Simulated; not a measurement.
# LuPt, a composed functional: a self-consistent calculation at fixed positions

Program: an electronic-structure code (development build), plane waves with its own PAW datasets. The cell is a known structure type with other elements put in, at an estimated volume. It was generated, and needn't be a real material.

## Input

Lengths are in Å, energies in eV and positions fractional. Keys for the starting density, mixing and convergence are left out.

```yaml
crystal:
  lattice:
    - [3.376068, 0.0, 0.0]
    - [0.0, 3.376068, 0.0]
    - [0.0, 0.0, 3.376068]
  atoms:
    - { symbol: Lu, position: [0.5, 0.5, 0.5] }
    - { symbol: Pt, position: [0.0, 0.0, 0.0] }
kpoints:
  mp_grid: { grid: [3, 3, 3], shift: [0, 0, 0] }
magnetization:
  spin_polarized: false
scf:
  occupations: { method: fermi_dirac }
hamiltonian:
  pseudopotentials: { kind: paw }
  xc: { preset: r2scan0, exx: 0.362 }
basis:
  ecutwfc: 500
```

## Result

The hybrid ran on the mesh above. Its free energy and density were then corrected to a 5×5×5 mesh, by adding the change that an r2SCAN run showed between the two meshes.

- Free energy: -27271.1211 eV per cell, -13635.5606 eV per atom (its zero depends on the PAW datasets)
- Valence electrons: 43
- k-points at the start of the run: 4
- Spin: not polarised

Electrons near each atom are the smooth valence density's integral over a sphere (radii in Å: Lu 1.40, Pt 1.40). The spheres may overlap, only waves up to 11 Å⁻¹ are summed, and the values aren't ionic charges.

| Atom | Electrons |
|---|---|
| Lu 1 | 22.91 |
| Pt 2 | 17.20 |

Long-wave Fourier components of the smooth valence density, as the integral over the cell of the density times exp(-iG·r), in electrons:

| h k l | d, Å | Re | Im |
|---|---|---|---|
| 0 0 1 | 3.376 | -6.17 | 0.00 |
| 0 1 0 | 3.376 | -6.17 | 0.00 |
| 1 0 0 | 3.376 | -6.17 | 0.00 |
| 0 1 1 | 2.387 | 23.1 | 0.00 |
| 0 1 -1 | 2.387 | 23.1 | 0.00 |
| 1 0 1 | 2.387 | 23.1 | 0.00 |
| 1 0 -1 | 2.387 | 23.1 | 0.00 |
| 1 1 0 | 2.387 | 23.1 | 0.00 |
| 1 -1 0 | 2.387 | 23.1 | 0.00 |
| 1 1 1 | 1.949 | -6.28 | 0.00 |
| 1 1 -1 | 1.949 | -6.28 | 0.00 |
| 1 -1 1 | 1.949 | -6.28 | 0.00 |
| 1 -1 -1 | 1.949 | -6.28 | 0.00 |
| 0 0 2 | 1.688 | 14.8 | 0.00 |

A later search on this cell and these settings reached a state 35 meV per atom lower, so the state above isn't the ground state.
